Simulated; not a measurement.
# Sn4Pr4Pd4, PBE: a self-consistent calculation at fixed positions

Program: an electronic-structure code (development build), plane waves with its own PAW datasets. The cell is a known structure type with other elements put in, then strained and with its atoms displaced. It was generated, and needn't be a real material.

## Input

Lengths are in Å, energies in eV and positions fractional. Keys for the starting density, mixing and convergence are left out.

```yaml
crystal:
  lattice:
    - [7.685039, -0.082347, -0.135102]
    - [-0.088447, 8.076491, 0.030964]
    - [-0.083785, 0.017878, 4.524534]
  atoms:
    - { symbol: Sn, position: [0.819782, 0.917956, 0.776239] }
    - { symbol: Sn, position: [0.171829, 0.081452, 0.240428] }
    - { symbol: Sn, position: [0.674674, 0.415397, 0.248222] }
    - { symbol: Sn, position: [0.316294, 0.583755, 0.758172] }
    - { symbol: Pr, position: [0.481768, 0.18868, 0.748675] }
    - { symbol: Pr, position: [0.507149, 0.808357, 0.247159] }
    - { symbol: Pr, position: [0.018044, 0.703905, 0.245744] }
    - { symbol: Pr, position: [0.987553, 0.305258, 0.740554] }
    - { symbol: Pd, position: [0.704147, 0.576416, 0.759561] }
    - { symbol: Pd, position: [0.285458, 0.401064, 0.246093] }
    - { symbol: Pd, position: [0.783871, 0.088827, 0.27732] }
    - { symbol: Pd, position: [0.217237, 0.916822, 0.770678] }
kpoints:
  mp_grid: { grid: [3, 3, 4], shift: [0.0, 0.0, 0.0] }
magnetization:
  spin_polarized: false
scf:
  occupations: { method: fermi_dirac }
  lower_state_search: "off"
hamiltonian:
  pseudopotentials: { kind: paw }
  xc: pbe
basis:
  ecutwfc: 420
```

## Result

- Free energy: -79734.3506 eV per cell, -6644.5292 eV per atom (its zero depends on the PAW datasets)
- Energy extrapolated to zero smearing: -79733.4741 eV per cell
- Valence electrons: 180
- k-points at the start of the run: 19
- Spin: not polarised

Electrons near each atom are the smooth valence density's integral over a sphere (radii in Å: Sn 1.40, Pr 1.40, Pd 1.40). The spheres may overlap, only waves up to 11 Å⁻¹ are summed, and the values aren't ionic charges.

| Atom | Electrons |
|---|---|
| Sn 1 | 12.40 |
| Sn 2 | 12.46 |
| Sn 3 | 12.42 |
| Sn 4 | 12.40 |
| Pr 5 | 10.41 |
| Pr 6 | 10.40 |
| Pr 7 | 10.40 |
| Pr 8 | 10.40 |
| Pd 9 | 17.35 |
| Pd 10 | 17.35 |
| Pd 11 | 17.37 |
| Pd 12 | 17.40 |

Long-wave Fourier components of the smooth valence density, as its integral over the cell times exp(-iG·r), in electrons:

| h k l | d, Å | Re | Im |
|---|---|---|---|
| 0 1 0 | 8.075 | 1.67 | -2.29 |
| 1 0 0 | 7.680 | -1.07 | -1.47 |
| 1 -1 0 | 5.625 | 16.3 | -0.83 |
| 1 1 0 | 5.506 | 17.5 | -1.00 |
| 0 0 1 | 4.522 | 3.55 | -0.07 |
| 0 2 0 | 4.037 | 22.1 | 1.94 |
| 1 0 -1 | 3.960 | -0.10 | -2.19 |
| 0 1 1 | 3.958 | -19.6 | 2.79 |
| 0 1 -1 | 3.934 | 19.8 | 5.02 |
| 2 0 0 | 3.840 | -43.6 | -2.20 |
| 1 0 1 | 3.837 | 0.01 | -3.93 |
| 1 -2 0 | 3.606 | -15.8 | 2.59 |
| 1 -1 -1 | 3.580 | -11.6 | -2.51 |
| 1 2 0 | 3.542 | 13.5 | 2.90 |

This state isn't known to be the ground state.
